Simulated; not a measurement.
# SiF4, PBE: a self-consistent calculation at fixed positions

Program: an electronic-structure code (development build), plane waves with its own PAW datasets. The system is an isolated atom, molecule or cluster in a periodic box.

## Input

Lengths are in Å, energies in eV and positions fractional. Keys for the starting density, mixing and convergence are left out.

```yaml
crystal:
  lattice:
    - [11.643165, 0.0, 0.0]
    - [0.0, 11.771842, 0.0]
    - [0.0, 0.0, 11.58395]
  atoms:
    - { symbol: Si, position: [0.534400145, 0.512199111, 0.520410338] }
    - { symbol: F, position: [0.608767883, 0.613044421, 0.606768002] }
    - { symbol: F, position: [0.52974574, 0.386955579, 0.585775129] }
    - { symbol: F, position: [0.57727177, 0.52702938, 0.393231998] }
    - { symbol: F, position: [0.391232117, 0.570506955, 0.530956969] }
kpoints:
  mp_grid: { grid: [1, 1, 1], shift: [0.0, 0.0, 0.0] }
magnetization:
  spin_polarized: false
scf:
  occupations: { method: fermi_dirac, width: 0.0148 }
  lower_state_search: "off"
hamiltonian:
  pseudopotentials: { kind: paw }
  xc: pbe
basis:
  ecutwfc: 420
```

## Result

- Free energy: -3872.3947 eV per cell, -774.4789 eV per atom (its zero depends on the PAW datasets)
- Energy extrapolated to zero smearing: -3872.3947 eV per cell
- Valence electrons: 32
- k-points at the start of the run: 1
- Spin: not polarised

Electrons near each atom are the smooth valence density's integral over a sphere (radii in Å: Si 1.40, F 0.96). The spheres may overlap, only waves up to 11 Å⁻¹ are summed, and the values aren't ionic charges.

| Atom | Electrons |
|---|---|
| Si 1 | 6.07 |
| F 2 | 6.67 |
| F 3 | 6.72 |
| F 4 | 6.78 |
| F 5 | 6.65 |

Long-wave Fourier components of the smooth valence density, as its integral over the cell times exp(-iG·r), in electrons:

| h k l | d, Å | Re | Im |
|---|---|---|---|
| 0 1 0 | 11.772 | -27.0 | 4.53 |
| 1 0 0 | 11.643 | -27.0 | 5.18 |
| 0 0 1 | 11.584 | -26.9 | 5.43 |
| 1 1 0 | 8.278 | 22.0 | -6.71 |
| 1 -1 0 | 8.278 | 23.4 | -1.38 |
| 0 1 1 | 8.257 | 22.3 | -7.08 |
| 0 1 -1 | 8.257 | 23.1 | -0.44 |
| 1 0 1 | 8.212 | 22.1 | -7.73 |
| 1 0 -1 | 8.212 | 23.3 | 1.16 |
| 1 1 1 | 6.735 | -19.3 | 6.69 |
| 1 1 -1 | 6.735 | -18.6 | 2.66 |
| 1 -1 1 | 6.735 | -19.1 | 3.59 |
| 1 -1 -1 | 6.735 | -19.4 | -3.03 |
| 0 2 0 | 5.886 | 14.7 | -7.85 |

This state isn't known to be the ground state.
